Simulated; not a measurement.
# KYbS2, a composed functional: a self-consistent calculation at fixed positions

Program: an electronic-structure code (development build), plane waves with its own PAW datasets. The cell matches entry 2020016 of the Crystallography Open Database, at 0.986 times its volume per atom.

## Input

Lengths are in Å, energies in eV and positions fractional. Keys for the starting density, mixing and convergence are left out.

```yaml
crystal:
  lattice:
    - [3.942862, 0.0, 0.0]
    - [-1.971431, 3.414619, 0.0]
    - [0.0, -2.27641, 7.235797]
  atoms:
    - { symbol: K, position: [0.0, 0.0, 0.0] }
    - { symbol: Yb, position: [0.5, 0.0, 0.5], spin: 1.0 }
    - { symbol: S, position: [0.23346, 0.46692, 0.70038] }
    - { symbol: S, position: [0.76654, 0.53308, 0.29962] }
kpoints:
  mp_grid: { grid: [5, 6, 3], shift: [0, 0, 0] }
magnetization:
  spin_polarized: true
scf:
  occupations: { method: fermi_dirac }
hamiltonian:
  pseudopotentials: { kind: paw }
  xc:
    exchange: pbe
    correlation: pbe
    exx: { coeff: 0.367, omega: 0.112 }
basis:
  ecutwfc: 420
```

## Result

- Free energy: -17146.3615 eV per cell, -4286.5904 eV per atom (its zero depends on the PAW datasets)
- Energy extrapolated to zero smearing: -17146.3615 eV per cell
- Valence electrons: 45
- k-points at the start of the run: 46
- Spin: collinear
- Total spin moment of the cell: about 1.0 μB

Electrons near each atom are the smooth valence density's integral over a sphere (radii in Å: K 1.40, Yb 1.40, S 1.32). The spheres may overlap, only waves up to 11 Å⁻¹ are summed, and the values aren't ionic charges. The spin moments are the program's own, from other spheres that don't overlap.

| Atom | Electrons | Spin moment, μB |
|---|---|---|
| K 1 | 7.87 | 0.00 |
| Yb 2 | 21.81 | 0.99 |
| S 3 | 5.47 | 0.00 |
| S 4 | 5.47 | 0.00 |

Long-wave Fourier components of the smooth valence density, as its integral over the cell times exp(-iG·r), in electrons:

| h k l | d, Å | Re | Im |
|---|---|---|---|
| 0 0 1 | 7.236 | -17.4 | 0.00 |
| 0 0 2 | 3.618 | 17.9 | 0.00 |
| 0 1 -1 | 3.373 | -11.0 | 0.00 |
| 1 0 0 | 3.373 | -11.0 | 0.00 |
| 1 -1 0 | 3.373 | -11.0 | 0.00 |
| 1 0 -1 | 3.257 | 16.3 | 0.00 |
| 1 -1 1 | 3.257 | 16.3 | 0.00 |
| 0 1 0 | 3.257 | 16.3 | 0.00 |
| 0 1 -2 | 2.890 | 25.4 | 0.00 |
| 1 0 1 | 2.890 | 25.4 | 0.00 |
| 1 -1 -1 | 2.890 | 25.4 | 0.00 |
| 0 1 1 | 2.684 | -8.42 | 0.00 |
| 1 0 -2 | 2.684 | -8.42 | 0.00 |
| 1 -1 2 | 2.684 | -8.42 | 0.00 |

This state isn't known to be the ground state.
